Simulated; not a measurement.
# In3Rh3Sm3, a composed functional: a self-consistent calculation at fixed positions

Program: an electronic-structure code (development build), plane waves with its own PAW datasets. The cell matches entry 1534768 of the Crystallography Open Database, at 1.048 times its volume per atom.

## Input

Lengths are in Å, energies in eV and positions fractional. Keys for the starting density, mixing and convergence are left out.

```yaml
crystal:
  lattice:
    - [3.813354, 6.604918, 0.0]
    - [-3.813354, 6.604918, 0.0]
    - [0.0, 0.0, 4.037352]
  atoms:
    - { symbol: In, position: [0.74758, 0.25242, 0.0] }
    - { symbol: In, position: [0.25242, 0.0, 0.0] }
    - { symbol: In, position: [0.0, 0.74758, 0.0] }
    - { symbol: Rh, position: [0.0, 0.0, 0.5] }
    - { symbol: Rh, position: [0.3333, 0.3334, 0.0] }
    - { symbol: Rh, position: [0.6667, 0.6666, 0.0] }
    - { symbol: Sm, position: [0.40915, 0.59085, 0.5] }
    - { symbol: Sm, position: [0.59085, 0.0, 0.5] }
    - { symbol: Sm, position: [0.0, 0.40915, 0.5] }
kpoints:
  mp_grid: { grid: [3, 3, 5], shift: [0.0, 0.0, 0.5] }
magnetization:
  spin_polarized: false
scf:
  occupations: { method: fermi_dirac }
  lower_state_search: "off"
hamiltonian:
  pseudopotentials: { kind: paw }
  xc: { exchange: rpw86, correlation: vwn5 }
basis:
  ecutwfc: 420
```

## Result

- Free energy: -61728.0234 eV per cell, -6858.6693 eV per atom (its zero depends on the PAW datasets)
- Energy extrapolated to zero smearing: -61727.4122 eV per cell
- Valence electrons: 138
- k-points at the start of the run: 12
- Spin: not polarised

Electrons near each atom are the smooth valence density's integral over a sphere (radii in Å: In 1.40, Rh 1.40, Sm 1.40). The spheres may overlap, only waves up to 11 Å⁻¹ are summed, and the values aren't ionic charges.

| Atom | Electrons |
|---|---|
| In 1 | 11.63 |
| In 2 | 11.63 |
| In 3 | 11.63 |
| Rh 4 | 16.35 |
| Rh 5 | 16.29 |
| Rh 6 | 16.29 |
| Sm 7 | 13.77 |
| Sm 8 | 13.76 |
| Sm 9 | 13.77 |

Long-wave Fourier components of the smooth valence density, as its integral over the cell times exp(-iG·r), in electrons:

| h k l | d, Å | Re | Im |
|---|---|---|---|
| 0 1 0 | 6.605 | 1.67 | 0.00 |
| 1 1 0 | 6.605 | 1.69 | 0.00 |
| 1 0 0 | 6.605 | 1.69 | 0.00 |
| 0 0 1 | 4.037 | 8.39 | 0.00 |
| 1 2 0 | 3.813 | 15.5 | 2.62 |
| 1 -1 0 | 3.813 | 15.5 | 2.62 |
| 2 1 0 | 3.813 | 15.5 | -2.62 |
| 0 1 1 | 3.445 | -9.14 | 0.00 |
| 0 1 -1 | 3.445 | -9.14 | 0.00 |
| 1 0 1 | 3.445 | -9.13 | 0.00 |
| 1 0 -1 | 3.445 | -9.13 | 0.00 |
| 1 1 1 | 3.445 | -9.13 | 0.00 |
| 1 1 -1 | 3.445 | -9.13 | 0.00 |
| 0 2 0 | 3.303 | 9.18 | 0.00 |

A later search on this cell and these settings reached a state 31 meV per atom lower, so the state above isn't the ground state.
